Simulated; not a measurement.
# Cu4Sb2, BLYP: a self-consistent calculation at fixed positions

Program: an electronic-structure code (development build), plane waves with its own PAW datasets. The cell is a known structure type with other elements put in, then strained and with its atoms displaced. It was generated, and needn't be a real material.

## Input

Lengths are in Å, energies in eV and positions fractional. Keys for the starting density, mixing and convergence are left out.

```yaml
crystal:
  lattice:
    - [2.144286, 3.74072, -0.003436]
    - [-2.153217, 3.745877, -0.020668]
    - [0.020999, -0.016958, 5.326417]
  atoms:
    - { symbol: Cu, position: [0.346072, 0.347786, 0.290961] }
    - { symbol: Cu, position: [0.669691, 0.661336, 0.745661] }
    - { symbol: Cu, position: [0.972193, 0.969146, 0.990349] }
    - { symbol: Cu, position: [0.011231, 0.975031, 0.499417] }
    - { symbol: Sb, position: [0.365011, 0.317864, 0.726341] }
    - { symbol: Sb, position: [0.598546, 0.770058, 0.233663] }
kpoints:
  mp_grid: { grid: [5, 5, 4], shift: [0.0, 0.5, 0.0] }
magnetization:
  spin_polarized: false
scf:
  occupations: { method: fermi_dirac }
  lower_state_search: "off"
hamiltonian:
  pseudopotentials: { kind: paw }
  xc: blyp
basis:
  ecutwfc: 420
```

## Result

- Free energy: -39534.4850 eV per cell, -6589.0808 eV per atom (its zero depends on the PAW datasets)
- Energy extrapolated to zero smearing: -39534.4570 eV per cell
- Valence electrons: 106
- k-points at the start of the run: 51
- Spin: not polarised

Electrons near each atom are the smooth valence density's integral over a sphere (radii in Å: Cu 1.40, Sb 1.40). The spheres may overlap, only waves up to 11 Å⁻¹ are summed, and the values aren't ionic charges.

| Atom | Electrons |
|---|---|
| Cu 1 | 19.20 |
| Cu 2 | 18.91 |
| Cu 3 | 18.64 |
| Cu 4 | 18.69 |
| Sb 5 | 13.56 |
| Sb 6 | 13.63 |

Long-wave Fourier components of the smooth valence density, as its integral over the cell times exp(-iG·r), in electrons:

| h k l | d, Å | Re | Im |
|---|---|---|---|
| 0 0 1 | 5.326 | -5.46 | 1.46 |
| 1 1 0 | 3.743 | 6.03 | 9.97 |
| 0 1 0 | 3.731 | 10.7 | 6.88 |
| 1 0 0 | 3.723 | -0.62 | 0.71 |
| 1 1 -1 | 3.072 | -10.7 | -2.05 |
| 0 1 -1 | 3.070 | 10.2 | 9.04 |
| 1 0 1 | 3.057 | -10.6 | 11.1 |
| 1 1 1 | 3.053 | 11.5 | -0.08 |
| 1 0 -1 | 3.046 | 15.0 | 4.67 |
| 0 1 1 | 3.041 | -4.32 | 1.81 |
| 0 0 2 | 2.663 | -13.8 | 3.86 |
| 0 1 -2 | 2.178 | 33.2 | 2.92 |
| 1 1 -2 | 2.176 | 45.7 | 3.77 |
| 1 0 2 | 2.170 | 49.6 | 1.04 |

This state isn't known to be the ground state.
